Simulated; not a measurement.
# Au5Ba, r2SCAN: a self-consistent calculation at fixed positions

Program: an electronic-structure code (development build), plane waves with its own PAW datasets. The cell is disordered. It was generated, and needn't be a real material.

## Input

Lengths are in Å, energies in eV and positions fractional. Keys for the starting density, mixing and convergence are left out.

```yaml
crystal:
  lattice:
    - [5.245342, 1.606914, 0.117542]
    - [0.220051, 5.67679, 0.085509]
    - [0.213918, -0.257539, 4.895797]
  atoms:
    - { symbol: Au, position: [0.1444, 0.984652, 0.058791] }
    - { symbol: Au, position: [0.341062, 0.080677, 0.520378] }
    - { symbol: Ba, position: [0.536842, 0.309027, 0.022675] }
    - { symbol: Au, position: [0.866414, 0.374701, 0.490764] }
    - { symbol: Au, position: [0.145014, 0.664806, 0.640811] }
    - { symbol: Au, position: [0.651736, 0.765181, 0.826366] }
kpoints:
  mp_grid: { grid: [4, 4, 4], shift: [0.0, 0.5, 0.0] }
magnetization:
  spin_polarized: false
scf:
  occupations: { method: fermi_dirac, width: 0.0739 }
  lower_state_search: "off"
hamiltonian:
  pseudopotentials: { kind: paw }
  xc: r2scan
basis:
  ecutwfc: 500
```

## Result

- Free energy: -71782.2017 eV per cell, -11963.7003 eV per atom (its zero depends on the PAW datasets)
- Energy extrapolated to zero smearing: -71782.1801 eV per cell
- Valence electrons: 105
- k-points at the start of the run: 32
- Spin: not polarised

Electrons near each atom are the smooth valence density's integral over a sphere (radii in Å: Au 1.40, Ba 1.40). The spheres may overlap, only waves up to 11 Å⁻¹ are summed, and the values aren't ionic charges.

| Atom | Electrons |
|---|---|
| Au 1 | 17.89 |
| Au 2 | 17.97 |
| Ba 3 | 7.46 |
| Au 4 | 17.93 |
| Au 5 | 17.86 |
| Au 6 | 17.98 |

Long-wave Fourier components of the smooth valence density, as its integral over the cell times exp(-iG·r), in electrons:

| h k l | d, Å | Re | Im |
|---|---|---|---|
| 0 1 0 | 5.356 | 9.67 | 5.94 |
| 1 0 0 | 5.170 | 5.99 | -12.2 |
| 0 0 1 | 4.894 | -13.0 | 20.6 |
| 1 1 0 | 4.551 | -6.36 | -22.0 |
| 0 1 -1 | 3.715 | 35.0 | 19.0 |
| 1 0 1 | 3.672 | -10.5 | -0.23 |
| 0 1 1 | 3.518 | -6.92 | 5.12 |
| 1 0 -1 | 3.447 | -3.83 | 8.22 |
| 1 1 1 | 3.348 | 6.44 | -8.28 |
| 1 1 -1 | 3.318 | 19.2 | 14.0 |
| 1 -1 0 | 3.223 | -8.92 | -20.8 |
| 1 2 0 | 2.785 | -15.5 | -13.9 |
| 1 -1 1 | 2.785 | 20.4 | 1.35 |
| 2 1 0 | 2.706 | 25.4 | -9.82 |

This state isn't known to be the ground state.
